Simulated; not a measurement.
# KO2Nd, a composed functional: a self-consistent calculation at fixed positions

Program: an electronic-structure code (development build), plane waves with its own PAW datasets. The cell is a known structure type with other elements put in, at an estimated volume. It was generated, and needn't be a real material.

## Input

Lengths are in Å, energies in eV and positions fractional. Keys for the starting density, mixing and convergence are left out.

```yaml
crystal:
  lattice:
    - [3.466094, 0.0, 0.0]
    - [-1.733047, 3.001729, 0.0]
    - [0.0, -2.001149, 6.258503]
  atoms:
    - { symbol: K, position: [0.0, 0.0, 0.0] }
    - { symbol: O, position: [0.24, 0.48, 0.72] }
    - { symbol: O, position: [0.76, 0.52, 0.28] }
    - { symbol: Nd, position: [0.5, 0.0, 0.5] }
kpoints:
  mp_grid: { grid: [6, 6, 3], shift: [0.0, 0.5, 0.5] }
magnetization:
  spin_polarized: false
scf:
  occupations: { method: methfessel_paxton, width: 0.0309 }
hamiltonian:
  pseudopotentials: { kind: paw }
  xc: { exchange: r2scan, correlation: pbesol }
basis:
  ecutwfc: 500
```

## Result

- Free energy: -10044.4543 eV per cell, -2511.1136 eV per atom (its zero depends on the PAW datasets)
- Energy extrapolated to zero smearing: -10044.4541 eV per cell
- Valence electrons: 35
- k-points at the start of the run: 33
- Spin: not polarised

Electrons near each atom are the smooth valence density's integral over a sphere (radii in Å: K 1.40, O 0.95, Nd 1.40). The spheres may overlap, only waves up to 11 Å⁻¹ are summed, and the values aren't ionic charges.

| Atom | Electrons |
|---|---|
| K 1 | 7.95 |
| O 2 | 5.69 |
| O 3 | 5.69 |
| Nd 4 | 11.57 |

Long-wave Fourier components of the smooth valence density, as its integral over the cell times exp(-iG·r), in electrons:

| h k l | d, Å | Re | Im |
|---|---|---|---|
| 0 0 1 | 6.258 | -5.88 | 0.00 |
| 0 0 2 | 3.129 | 3.36 | 0.00 |
| 1 0 0 | 2.964 | -0.83 | 0.00 |
| 1 -1 0 | 2.964 | -0.83 | 0.00 |
| 0 1 -1 | 2.964 | -0.83 | 0.00 |
| 0 1 0 | 2.859 | 2.20 | 0.00 |
| 1 0 -1 | 2.859 | 2.18 | 0.00 |
| 1 -1 1 | 2.859 | 2.18 | 0.00 |
| 1 0 1 | 2.529 | 17.2 | 0.00 |
| 1 -1 -1 | 2.529 | 17.2 | 0.00 |
| 0 1 -2 | 2.529 | 17.2 | 0.00 |
| 0 1 1 | 2.345 | 1.60 | 0.00 |
| 1 0 -2 | 2.345 | 1.63 | 0.00 |
| 1 -1 2 | 2.345 | 1.63 | 0.00 |

This state isn't known to be the ground state.
